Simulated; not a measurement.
# Ga, PBE: a self-consistent calculation at fixed positions

Program: an electronic-structure code (development build), plane waves with its own PAW datasets. The cell is a known structure type with other elements put in, then strained and with its atoms displaced. It was generated, and needn't be a real material.

## Input

Lengths are in Å, energies in eV and positions fractional. Keys for the starting density, mixing and convergence are left out.

```yaml
crystal:
  lattice:
    - [-1.839639, 1.805888, 1.509061]
    - [1.802944, -1.821246, 1.483146]
    - [1.843601, 1.825208, -1.527714]
  atoms:
    - { symbol: Ga, position: [0.016497, 0.005193, 0.043049] }
kpoints:
  mp_grid: { grid: [8, 8, 7], shift: [0.0, 0.5, 0.5] }
magnetization:
  spin_polarized: false
scf:
  occupations: { method: fermi_dirac }
  lower_state_search: "off"
hamiltonian:
  pseudopotentials: { kind: paw }
  xc: pbe
basis:
  ecutwfc: 420
```

## Result

- Free energy: -3782.9978 eV per cell, -3782.9978 eV per atom (its zero depends on the PAW datasets)
- Energy extrapolated to zero smearing: -3782.9918 eV per cell
- Valence electrons: 13
- k-points at the start of the run: 224
- Spin: not polarised

Electrons near each atom are the smooth valence density's integral over a sphere (radii in Å: Ga 1.40). The spheres may overlap, only waves up to 11 Å⁻¹ are summed, and the values aren't ionic charges.

| Atom | Electrons |
|---|---|
| Ga 1 | 11.80 |

Long-wave Fourier components of the smooth valence density, as its integral over the cell times exp(-iG·r), in electrons:

| h k l | d, Å | Re | Im |
|---|---|---|---|
| 0 0 1 | 2.575 | 7.97 | -2.21 |
| 1 -1 0 | 2.570 | 8.23 | -0.59 |
| 1 0 -1 | 2.341 | 7.65 | 1.29 |
| 0 1 -1 | 2.321 | 7.49 | 1.82 |
| 1 0 0 | 2.297 | 7.61 | -0.79 |
| 0 1 0 | 2.285 | 7.61 | -0.25 |
| 1 -1 -1 | 1.823 | 6.31 | 1.28 |
| 1 -1 1 | 1.815 | 6.05 | -2.15 |
| 1 1 -1 | 1.496 | 5.32 | 0.72 |
| 1 0 -2 | 1.448 | 4.70 | 2.20 |
| 0 1 -2 | 1.441 | 4.51 | 2.51 |
| 2 -1 -1 | 1.440 | 5.14 | 0.49 |
| 2 -1 0 | 1.428 | 5.04 | -0.89 |
| 1 -2 1 | 1.426 | 4.86 | -1.55 |

This state isn't known to be the ground state.
